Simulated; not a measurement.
# Co2Mn4O8, PBE +U: a self-consistent calculation at fixed positions

Program: an electronic-structure code (development build), plane waves with its own PAW datasets. The cell is a known structure type with other elements put in, at an estimated volume. It was generated, and needn't be a real material.

## Input

Lengths are in Å, energies in eV and positions fractional. Keys for the starting density, mixing and convergence are left out.

```yaml
crystal:
  lattice:
    - [0.0, 3.96420639, 3.96420639]
    - [3.96420639, 0.0, 3.96420639]
    - [3.96420639, 3.96420639, 0.0]
  atoms:
    - { symbol: Co, position: [0.125, 0.125, 0.125], spin: 3.0 }
    - { symbol: Co, position: [0.875, 0.875, 0.875], spin: -3.0 }
    - { symbol: Mn, position: [0.5, 0.5, 0.5], spin: 4.5 }
    - { symbol: Mn, position: [0.0, 0.5, 0.5], spin: -4.5 }
    - { symbol: Mn, position: [0.5, 0.5, 0.0], spin: 4.5 }
    - { symbol: Mn, position: [0.5, 0.0, 0.5], spin: -4.5 }
    - { symbol: O, position: [0.2634, 0.2634, 0.2634] }
    - { symbol: O, position: [0.2902, 0.7366, 0.7366] }
    - { symbol: O, position: [0.2634, 0.2634, 0.7098] }
    - { symbol: O, position: [0.7366, 0.2902, 0.7366] }
    - { symbol: O, position: [0.7098, 0.2634, 0.2634] }
    - { symbol: O, position: [0.7366, 0.7366, 0.7366] }
    - { symbol: O, position: [0.2634, 0.7098, 0.2634] }
    - { symbol: O, position: [0.7366, 0.7366, 0.2902] }
kpoints:
  mp_grid: { grid: [4, 4, 4], shift: [0.0, 0.0, 0.0] }
magnetization:
  spin_polarized: true
scf:
  occupations: { method: fermi_dirac }
hamiltonian:
  pseudopotentials: { kind: paw }
  xc: pbe
  hubbard:
    projectors: all-electron-ortho-atomic
    sites:
      - { species: Co, l: d, u_eff: 1.75 }
      - { species: Mn, l: d, u_eff: 3.68 }
basis:
  ecutwfc: 420
```

## Result

- Free energy: -30374.2644 eV per cell, -2169.5903 eV per atom (its zero depends on the PAW datasets)
- Energy extrapolated to zero smearing: -30374.2641 eV per cell
- Valence electrons: 142
- k-points at the start of the run: 18
- Spin: collinear
- Total spin moment of the cell: about 0.0 μB

Electrons near each atom are the smooth valence density's integral over a sphere (radii in Å: Co 1.39, Mn 1.40, O 0.95). The spheres may overlap, only waves up to 11 Å⁻¹ are summed, and the values aren't ionic charges. The spin moments are the program's own, from other spheres that don't overlap.

| Atom | Electrons | Spin moment, μB |
|---|---|---|
| Co 1 | 17.19 | 2.25 |
| Co 2 | 17.19 | -2.25 |
| Mn 3 | 16.33 | 1.65 |
| Mn 4 | 16.33 | -1.65 |
| Mn 5 | 16.33 | 1.65 |
| Mn 6 | 16.33 | -1.65 |
| O 7 | 5.89 | 0.05 |
| O 8 | 5.89 | -0.05 |
| O 9 | 5.89 | 0.05 |
| O 10 | 5.89 | -0.05 |
| O 11 | 5.89 | 0.05 |
| O 12 | 5.89 | -0.05 |
| O 13 | 5.89 | 0.05 |
| O 14 | 5.89 | -0.05 |

Long-wave Fourier components of the smooth valence density, as its integral over the cell times exp(-iG·r), in electrons:

| h k l | d, Å | Re | Im |
|---|---|---|---|
| 0 0 1 | 4.577 | -9.67 | 0.00 |
| 0 1 0 | 4.577 | -9.67 | 0.00 |
| 1 0 0 | 4.577 | -9.67 | 0.00 |
| 1 1 1 | 4.577 | 9.67 | 0.00 |
| 0 1 -1 | 2.803 | 25.2 | 0.00 |
| 1 0 -1 | 2.803 | 25.2 | 0.00 |
| 1 1 2 | 2.803 | -25.2 | 0.00 |
| 1 2 1 | 2.803 | -25.2 | 0.00 |
| 1 -1 0 | 2.803 | 25.2 | 0.00 |
| 2 1 1 | 2.803 | -25.2 | 0.00 |
| 0 1 2 | 2.390 | -31.8 | 0.00 |
| 0 2 1 | 2.390 | -31.8 | 0.00 |
| 1 0 2 | 2.390 | -31.8 | 0.00 |
| 1 1 -1 | 2.390 | 31.8 | 0.00 |

This state isn't known to be the ground state.
